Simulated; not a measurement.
# Cs2H2F4, r2SCAN: a self-consistent calculation at fixed positions

Program: an electronic-structure code (development build), plane waves with its own PAW datasets. The cell is a known structure type with other elements put in, at an estimated volume. It was generated, and needn't be a real material.

## Input

Lengths are in Å, energies in eV and positions fractional. Keys for the starting density, mixing and convergence are left out.

```yaml
crystal:
  lattice:
    - [-3.018192, 3.018192, 3.625024]
    - [3.018192, -3.018192, 3.625024]
    - [3.018192, 3.018192, -3.625024]
  atoms:
    - { symbol: Cs, position: [0.25, 0.25, 0.0] }
    - { symbol: Cs, position: [0.75, 0.75, 0.0] }
    - { symbol: H, position: [0.5, 0.0, 0.5] }
    - { symbol: H, position: [0.0, 0.5, 0.5] }
    - { symbol: F, position: [0.6408, 0.1408, 0.7816] }
    - { symbol: F, position: [0.1408, 0.3592, 0.5] }
    - { symbol: F, position: [0.3592, 0.8592, 0.2184] }
    - { symbol: F, position: [0.8592, 0.6408, 0.5] }
kpoints:
  mp_grid: { grid: [4, 4, 4], shift: [0.0, 0.0, 0.0] }
magnetization:
  spin_polarized: false
scf:
  occupations: { method: fermi_dirac }
  lower_state_search: "off"
hamiltonian:
  pseudopotentials: { kind: paw }
  xc: r2scan
basis:
  ecutwfc: 500
```

## Result

- Free energy: -14650.0553 eV per cell, -1831.2569 eV per atom (its zero depends on the PAW datasets)
- Energy extrapolated to zero smearing: -14650.0553 eV per cell
- Valence electrons: 48
- k-points at the start of the run: 13
- Spin: not polarised

Electrons near each atom are the smooth valence density's integral over a sphere (radii in Å: Cs 1.40, H 0.66, F 0.96). The spheres may overlap, only waves up to 11 Å⁻¹ are summed, and the values aren't ionic charges.

| Atom | Electrons |
|---|---|
| Cs 1 | 6.72 |
| Cs 2 | 6.72 |
| H 3 | 0.75 |
| H 4 | 0.75 |
| F 5 | 6.76 |
| F 6 | 6.76 |
| F 7 | 6.76 |
| F 8 | 6.76 |

Long-wave Fourier components of the smooth valence density, as its integral over the cell times exp(-iG·r), in electrons:

| h k l | d, Å | Re | Im |
|---|---|---|---|
| 0 0 1 | 4.268 | -1.26 | 0.00 |
| 1 -1 0 | 4.268 | -1.26 | 0.00 |
| 1 1 -1 | 3.625 | 17.0 | 0.00 |
| 1 -1 1 | 3.018 | 2.61 | 0.00 |
| 1 -1 -1 | 3.018 | 2.61 | 0.00 |
| 0 2 -1 | 2.763 | -14.3 | 0.00 |
| 1 1 0 | 2.763 | -14.3 | 0.00 |
| 1 1 -2 | 2.763 | -14.3 | 0.00 |
| 2 0 -1 | 2.763 | -14.3 | 0.00 |
| 0 1 1 | 2.530 | 15.1 | 0.00 |
| 0 1 -2 | 2.530 | -15.1 | 0.00 |
| 1 0 1 | 2.530 | -15.1 | 0.00 |
| 1 0 -2 | 2.530 | 15.1 | 0.00 |
| 1 -2 0 | 2.530 | -15.1 | 0.00 |

This state isn't known to be the ground state.
